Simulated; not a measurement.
# Nb, r2SCAN: a self-consistent calculation at fixed positions

Program: an electronic-structure code (development build), plane waves with its own PAW datasets. The system is an isolated atom, molecule or cluster in a periodic box.

## Input

Lengths are in Å, energies in eV and positions fractional. Keys for the starting density, mixing and convergence are left out.

```yaml
crystal:
  lattice:
    - [7.316999, 0.0, 0.0]
    - [0.0, 7.791006, 0.0]
    - [0.0, 0.0, 7.145634]
  atoms:
    - { symbol: Nb, position: [0.5, 0.5, 0.5], spin: 5.0 }
kpoints:
  mp_grid: { grid: [1, 1, 1], shift: [0.0, 0.0, 0.0] }
magnetization:
  spin_polarized: true
scf:
  occupations: { method: fermi_dirac }
hamiltonian:
  pseudopotentials: { kind: paw }
  xc: r2scan
basis:
  ecutwfc: 500
```

## Result

- Free energy: -4557.3713 eV per cell, -4557.3713 eV per atom (its zero depends on the PAW datasets)
- Energy extrapolated to zero smearing: -4557.3452 eV per cell
- Valence electrons: 13
- k-points at the start of the run: 1 (the crystal's symmetry wasn't imposed)
- Spin: collinear
- Total spin moment of the cell: about 5.0 μB

Electrons near each atom are the smooth valence density's integral over a sphere (radii in Å: Nb 1.40). The spheres may overlap, only waves up to 11 Å⁻¹ are summed, and the values aren't ionic charges. The spin moments are the program's own, from other spheres that don't overlap.

| Atom | Electrons | Spin moment, μB |
|---|---|---|
| Nb 1 | 11.09 | 4.89 |

Long-wave Fourier components of the smooth valence density, as its integral over the cell times exp(-iG·r), in electrons:

| h k l | d, Å | Re | Im |
|---|---|---|---|
| 0 1 0 | 7.791 | -11.6 | 0.00 |
| 1 0 0 | 7.317 | -11.4 | 0.00 |
| 0 0 1 | 7.146 | -11.3 | 0.00 |
| 1 1 0 | 5.334 | 10.2 | 0.00 |
| 1 -1 0 | 5.334 | 10.3 | 0.00 |
| 0 1 1 | 5.266 | 10.3 | 0.00 |
| 0 1 -1 | 5.266 | 10.1 | 0.00 |
| 1 0 1 | 5.112 | 9.98 | 0.00 |
| 1 0 -1 | 5.112 | 10.1 | 0.00 |
| 1 1 1 | 4.274 | -9.09 | 0.00 |
| 1 1 -1 | 4.274 | -9.11 | 0.00 |
| 1 -1 1 | 4.274 | -9.09 | 0.00 |
| 1 -1 -1 | 4.274 | -9.30 | 0.00 |
| 0 2 0 | 3.896 | 8.66 | 0.00 |

This state isn't known to be the ground state.
